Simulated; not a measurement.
# Pt4Sr2, a composed functional: a self-consistent calculation at fixed positions

Program: an electronic-structure code (development build), plane waves with its own PAW datasets. The cell is a known structure type with other elements put in, at an estimated volume. It was generated, and needn't be a real material.

## Input

Lengths are in Å, energies in eV and positions fractional. Keys for the starting density, mixing and convergence are left out.

```yaml
crystal:
  lattice:
    - [3.749513, 0.0, 0.0]
    - [0.0, 3.749513, 0.0]
    - [0.0, 0.0, 7.649922]
  atoms:
    - { symbol: Pt, position: [0.0, 0.0, 0.0] }
    - { symbol: Pt, position: [0.5, 0.5, 0.0] }
    - { symbol: Pt, position: [0.5, 0.0, 0.63] }
    - { symbol: Pt, position: [0.0, 0.5, 0.37] }
    - { symbol: Sr, position: [0.5, 0.0, 0.27] }
    - { symbol: Sr, position: [0.0, 0.5, 0.73] }
kpoints:
  mp_grid: { grid: [3, 3, 2], shift: [0, 0, 0] }
magnetization:
  spin_polarized: false
scf:
  occupations: { method: fermi_dirac }
hamiltonian:
  pseudopotentials: { kind: paw }
  xc:
    exchange: pbe
    correlation: pbe
    exx: [{ coeff: 0.236, omega: 0.967 }, { coeff: 0.131 }]
basis:
  ecutwfc: 420
```

## Result

The hybrid ran on the mesh above. Its free energy and density were then corrected to a 5×5×3 mesh, by adding the change that a PBE run showed between the two meshes.

- Free energy: -57184.8131 eV per cell, -9530.8022 eV per atom (its zero depends on the PAW datasets)
- Valence electrons: 92
- k-points at the start of the run: 6
- Spin: not polarised

Electrons near each atom are the smooth valence density's integral over a sphere (radii in Å: Pt 1.40, Sr 1.40). The spheres may overlap, only waves up to 11 Å⁻¹ are summed, and the values aren't ionic charges.

| Atom | Electrons |
|---|---|
| Pt 1 | 17.24 |
| Pt 2 | 17.24 |
| Pt 3 | 17.05 |
| Pt 4 | 17.05 |
| Sr 5 | 8.59 |
| Sr 6 | 8.59 |

Long-wave Fourier components of the smooth valence density, as its integral over the cell times exp(-iG·r), in electrons:

| h k l | d, Å | Re | Im |
|---|---|---|---|
| 0 0 1 | 7.650 | 8.27 | 0.00 |
| 0 0 2 | 3.825 | 12.9 | 0.00 |
| 0 1 1 | 3.367 | 0.00 | 7.01 |
| 0 1 -1 | 3.367 | 0.00 | -7.01 |
| 1 0 1 | 3.367 | 0.00 | -7.01 |
| 1 0 -1 | 3.367 | 0.00 | 7.01 |
| 0 1 2 | 2.678 | 0.00 | -17.5 |
| 0 1 -2 | 2.678 | 0.00 | 17.5 |
| 1 0 2 | 2.678 | 0.00 | 17.5 |
| 1 0 -2 | 2.678 | 0.00 | -17.5 |
| 1 1 0 | 2.651 | -7.90 | 0.00 |
| 1 -1 0 | 2.651 | -7.90 | 0.00 |
| 0 0 3 | 2.550 | 35.1 | 0.00 |
| 1 1 1 | 2.505 | 31.2 | 0.00 |

This state isn't known to be the ground state.
